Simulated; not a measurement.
# Ge2CaCu2, a composed functional: a self-consistent calculation at fixed positions

Program: an electronic-structure code (development build), plane waves with its own PAW datasets. The cell is a known structure type with other elements put in, at an estimated volume. It was generated, and needn't be a real material.

## Input

Lengths are in Å, energies in eV and positions fractional. Keys for the starting density, mixing and convergence are left out.

```yaml
crystal:
  lattice:
    - [0.0, 4.170152, 0.0]
    - [4.170152, 0.0, 0.0]
    - [2.085076, 2.085076, -5.16108]
  atoms:
    - { symbol: Ge, position: [0.384, 0.384, 0.232] }
    - { symbol: Ge, position: [0.616, 0.616, 0.768] }
    - { symbol: Ca, position: [0.0, 0.0, 0.0] }
    - { symbol: Cu, position: [0.75, 0.25, 0.5] }
    - { symbol: Cu, position: [0.25, 0.75, 0.5] }
kpoints:
  mp_grid: { grid: [5, 5, 4], shift: [0.0, 0.0, 0.5] }
magnetization:
  spin_polarized: false
scf:
  occupations: { method: fermi_dirac }
  lower_state_search: "off"
hamiltonian:
  pseudopotentials: { kind: paw }
  xc:
    exchange: { pbe: { weight: 1.0, kappa: 1.194, mu: 0.2068 } }
    correlation: { pbe: { weight: 1.0, beta: 0.0834 } }
basis:
  ecutwfc: 420
```

## Result

- Free energy: -23632.1037 eV per cell, -4726.4207 eV per atom (its zero depends on the PAW datasets)
- Energy extrapolated to zero smearing: -23632.0776 eV per cell
- Valence electrons: 76
- k-points at the start of the run: 30
- Spin: not polarised

Electrons near each atom are the smooth valence density's integral over a sphere (radii in Å: Ge 1.40, Ca 1.40, Cu 1.40). The spheres may overlap, only waves up to 11 Å⁻¹ are summed, and the values aren't ionic charges.

| Atom | Electrons |
|---|---|
| Ge 1 | 13.25 |
| Ge 2 | 13.25 |
| Ca 3 | 8.42 |
| Cu 4 | 18.68 |
| Cu 5 | 18.68 |

Long-wave Fourier components of the smooth valence density, as its integral over the cell times exp(-iG·r), in electrons:

| h k l | d, Å | Re | Im |
|---|---|---|---|
| 0 0 1 | 5.161 | -23.8 | 0.00 |
| 0 1 0 | 3.866 | -9.64 | 0.00 |
| 0 1 1 | 3.866 | -9.64 | 0.00 |
| 1 0 0 | 3.866 | -9.64 | 0.00 |
| 1 0 1 | 3.866 | -9.64 | 0.00 |
| 1 1 1 | 2.949 | -4.27 | 0.00 |
| 1 -1 0 | 2.949 | -4.26 | 0.00 |
| 0 1 2 | 2.654 | 15.3 | 0.00 |
| 0 1 -1 | 2.654 | 15.3 | 0.00 |
| 1 0 2 | 2.654 | 15.3 | 0.00 |
| 1 0 -1 | 2.654 | 15.3 | 0.00 |
| 0 0 2 | 2.580 | 14.6 | 0.00 |
| 1 1 0 | 2.560 | 33.6 | 0.00 |
| 1 1 2 | 2.560 | 33.6 | 0.00 |

This state isn't known to be the ground state.
